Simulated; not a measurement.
# Sr2Fe2Cl6, LDA +U: a self-consistent calculation at fixed positions

Program: an electronic-structure code (development build), plane waves with its own PAW datasets. The cell is a known structure type with other elements put in, then strained and with its atoms displaced. It was generated, and needn't be a real material.

## Input

Lengths are in Å, energies in eV and positions fractional. Keys for the starting density, mixing and convergence are left out.

```yaml
crystal:
  lattice:
    - [6.904595, 0.258115, 0.203028]
    - [-3.228763, 5.57533, -0.120161]
    - [0.159833, -0.016951, 5.470541]
  atoms:
    - { symbol: Sr, position: [0.343757, 0.642122, 0.24183] }
    - { symbol: Sr, position: [0.682815, 0.347583, 0.751039] }
    - { symbol: Fe, position: [0.981788, 0.982535, 0.988202], spin: 4.0 }
    - { symbol: Fe, position: [0.002514, 0.013378, 0.490942], spin: 4.0 }
    - { symbol: Cl, position: [0.183084, 0.346412, 0.749051] }
    - { symbol: Cl, position: [0.658698, 0.842999, 0.749287] }
    - { symbol: Cl, position: [0.168202, 0.83789, 0.736162] }
    - { symbol: Cl, position: [0.828658, 0.660614, 0.2458] }
    - { symbol: Cl, position: [0.353671, 0.186593, 0.23482] }
    - { symbol: Cl, position: [0.80186, 0.149601, 0.242789] }
kpoints:
  mp_grid: { grid: [3, 3, 4], shift: [0.5, 0.0, 0.0] }
magnetization:
  spin_polarized: true
scf:
  occupations: { method: gaussian, width: 0.1607 }
  lower_state_search: "off"
hamiltonian:
  pseudopotentials: { kind: paw }
  xc: lda
  hubbard:
    projectors: all-electron-ortho-atomic
    sites:
      - { l: d, u_eff: 5.2, site: 2 }
      - { l: d, u_eff: 5.2, site: 3 }
      - { l: p, u_eff: 0.0, site: 4 }
      - { l: p, u_eff: 0.0, site: 5 }
      - { l: p, u_eff: 0.0, site: 6 }
      - { l: p, u_eff: 0.0, site: 7 }
      - { l: p, u_eff: 0.0, site: 8 }
      - { l: p, u_eff: 0.0, site: 9 }
    v: [{ species: [Fe, Cl], l: [d, p], v: 1.38, r_cut: 2.752 }]
basis:
  ecutwfc: 420
```

## Result

- Free energy: -22002.9690 eV per cell, -2200.2969 eV per atom (its zero depends on the PAW datasets)
- Energy extrapolated to zero smearing: -22002.9690 eV per cell
- Valence electrons: 94
- k-points at the start of the run: 19
- Spin: collinear
- Total spin moment of the cell: about 6.0 μB

Electrons near each atom are the smooth valence density's integral over a sphere (radii in Å: Sr 1.40, Fe 1.40, Cl 1.28). The spheres may overlap, only waves up to 11 Å⁻¹ are summed, and the values aren't ionic charges. The spin moments are the program's own, from other spheres that don't overlap.

| Atom | Electrons | Spin moment, μB |
|---|---|---|
| Sr 1 | 7.89 | 0.01 |
| Sr 2 | 7.88 | 0.01 |
| Fe 3 | 15.75 | 2.64 |
| Fe 4 | 15.66 | 2.64 |
| Cl 5 | 6.27 | 0.04 |
| Cl 6 | 6.27 | 0.04 |
| Cl 7 | 6.29 | 0.03 |
| Cl 8 | 6.30 | 0.03 |
| Cl 9 | 6.23 | 0.03 |
| Cl 10 | 6.28 | 0.03 |

Long-wave Fourier components of the smooth valence density, as its integral over the cell times exp(-iG·r), in electrons:

| h k l | d, Å | Re | Im |
|---|---|---|---|
| 1 0 0 | 6.099 | 24.8 | 2.58 |
| 1 -1 0 | 5.698 | 27.7 | 1.61 |
| 0 1 0 | 5.692 | 25.2 | -0.05 |
| 0 0 1 | 5.463 | 0.80 | 0.26 |
| 1 0 1 | 4.168 | -1.80 | 3.81 |
| 1 -1 1 | 4.054 | 2.49 | -1.57 |
| 1 0 -1 | 3.977 | 0.39 | -0.10 |
| 0 1 -1 | 3.961 | -1.27 | 1.06 |
| 0 1 1 | 3.922 | 0.70 | 2.71 |
| 1 -1 -1 | 3.842 | -1.97 | 0.36 |
| 2 -1 0 | 3.440 | 26.7 | -1.81 |
| 1 1 0 | 3.436 | 26.3 | 3.67 |
| 1 -2 0 | 3.220 | 25.4 | 0.09 |
| 2 0 0 | 3.050 | 6.46 | 2.74 |

This state isn't known to be the ground state.
